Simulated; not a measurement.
# Li2Ru2F8, PBE: a self-consistent calculation at fixed positions

Program: an electronic-structure code (development build), plane waves with its own PAW datasets. The cell is a known structure type with other elements put in, then strained and with its atoms displaced. It was generated, and needn't be a real material.

## Input

Lengths are in Å, energies in eV and positions fractional. Keys for the starting density, mixing and convergence are left out.

```yaml
crystal:
  lattice:
    - [5.490064, 0.012738, -0.040584]
    - [0.010904, 4.62993, 0.028655]
    - [-2.323831, 0.025833, 5.343982]
  atoms:
    - { symbol: Li, position: [0.499713, 0.488048, 0.998872] }
    - { symbol: Li, position: [0.505265, 0.998949, 0.502164] }
    - { symbol: Ru, position: [0.994982, 0.00304, 0.992823] }
    - { symbol: Ru, position: [0.997441, 0.508429, 0.492833] }
    - { symbol: F, position: [0.845194, 0.802568, 0.665731] }
    - { symbol: F, position: [0.153976, 0.292202, 0.836362] }
    - { symbol: F, position: [0.140584, 0.204126, 0.322895] }
    - { symbol: F, position: [0.854032, 0.711968, 0.171834] }
    - { symbol: F, position: [0.326277, 0.685384, 0.625893] }
    - { symbol: F, position: [0.66904, 0.188747, 0.87509] }
    - { symbol: F, position: [0.679194, 0.326095, 0.382341] }
    - { symbol: F, position: [0.324693, 0.813225, 0.120873] }
kpoints:
  mp_grid: { grid: [4, 4, 4], shift: [0.0, 0.5, 0.5] }
magnetization:
  spin_polarized: false
scf:
  occupations: { method: fermi_dirac }
  lower_state_search: "off"
hamiltonian:
  pseudopotentials: { kind: paw }
  xc: pbe
basis:
  ecutwfc: 420
```

## Result

- Free energy: -18634.5913 eV per cell, -1552.8826 eV per atom (its zero depends on the PAW datasets)
- Energy extrapolated to zero smearing: -18634.3867 eV per cell
- Valence electrons: 94
- k-points at the start of the run: 32
- Spin: not polarised

Electrons near each atom are the smooth valence density's integral over a sphere (radii in Å: Li 1.40, Ru 1.40, F 0.96). The spheres may overlap, only waves up to 11 Å⁻¹ are summed, and the values aren't ionic charges.

| Atom | Electrons |
|---|---|
| Li 1 | 3.25 |
| Li 2 | 3.21 |
| Ru 3 | 15.84 |
| Ru 4 | 15.86 |
| F 5 | 6.75 |
| F 6 | 6.74 |
| F 7 | 6.74 |
| F 8 | 6.76 |
| F 9 | 6.78 |
| F 10 | 6.79 |
| F 11 | 6.80 |
| F 12 | 6.77 |

Long-wave Fourier components of the smooth valence density, as its integral over the cell times exp(-iG·r), in electrons:

| h k l | d, Å | Re | Im |
|---|---|---|---|
| 0 0 1 | 5.326 | 0.21 | 0.04 |
| 1 0 0 | 5.018 | 24.5 | 0.79 |
| 1 0 -1 | 4.735 | -0.13 | 0.19 |
| 0 1 0 | 4.630 | 0.13 | 0.40 |
| 0 1 1 | 3.515 | 21.5 | -0.16 |
| 0 1 -1 | 3.474 | 20.7 | -2.54 |
| 1 1 0 | 3.418 | 1.64 | 0.45 |
| 1 -1 0 | 3.387 | -0.55 | -0.05 |
| 1 -1 -1 | 3.314 | 29.6 | 0.38 |
| 1 1 -1 | 3.307 | 29.7 | -0.84 |
| 1 0 1 | 3.082 | -0.08 | -2.20 |
| 1 0 -2 | 2.887 | 12.3 | -0.93 |
| 2 0 -1 | 2.738 | 0.08 | 0.79 |
| 0 0 2 | 2.663 | 10.4 | 1.37 |

This state isn't known to be the ground state.
